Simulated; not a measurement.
# Be, PBE: a self-consistent calculation at fixed positions

Program: an electronic-structure code (development build), plane waves with its own PAW datasets. The cell is a known structure type with other elements put in, at an estimated volume. It was generated, and needn't be a real material.

## Input

Lengths are in Å, energies in eV and positions fractional. Keys for the starting density, mixing and convergence are left out.

```yaml
crystal:
  lattice:
    - [-1.268995, 1.268995, 1.268995]
    - [1.268995, -1.268995, 1.268995]
    - [1.268995, 1.268995, -1.268995]
  atoms:
    - { symbol: Be, position: [0.0, 0.0, 0.0] }
kpoints:
  mp_grid: { grid: [10, 10, 10], shift: [0.5, 0.5, 0.5] }
magnetization:
  spin_polarized: false
scf:
  occupations: { method: fermi_dirac }
  lower_state_search: "off"
hamiltonian:
  pseudopotentials: { kind: paw }
  xc: pbe
basis:
  ecutwfc: 420
```

## Result

- Free energy: -92.6660 eV per cell, -92.6660 eV per atom (its zero depends on the PAW datasets)
- Energy extrapolated to zero smearing: -92.6641 eV per cell
- Valence electrons: 2
- k-points at the start of the run: 44
- Spin: not polarised

Electrons near each atom are the smooth valence density's integral over a sphere (radii in Å: Be 1.31). The spheres may overlap, only waves up to 11 Å⁻¹ are summed, and the values aren't ionic charges.

| Atom | Electrons |
|---|---|
| Be 1 | 2.30 |

Long-wave Fourier components of the smooth valence density, as its integral over the cell times exp(-iG·r), in electrons:

| h k l | d, Å | Re | Im |
|---|---|---|---|
| 0 0 1 | 1.795 | -0.03 | 0.00 |
| 0 1 0 | 1.795 | -0.03 | 0.00 |
| 0 1 -1 | 1.795 | -0.03 | 0.00 |
| 1 0 0 | 1.795 | -0.03 | 0.00 |
| 1 0 -1 | 1.795 | -0.03 | 0.00 |
| 1 -1 0 | 1.795 | -0.03 | 0.00 |
| 1 1 -1 | 1.269 | -0.04 | 0.00 |
| 1 -1 1 | 1.269 | -0.04 | 0.00 |
| 1 -1 -1 | 1.269 | -0.04 | 0.00 |
| 0 1 1 | 1.036 | -0.02 | 0.00 |
| 0 1 -2 | 1.036 | -0.02 | 0.00 |
| 0 2 -1 | 1.036 | -0.02 | 0.00 |
| 1 0 1 | 1.036 | -0.02 | 0.00 |
| 1 0 -2 | 1.036 | -0.02 | 0.00 |

This state isn't known to be the ground state.
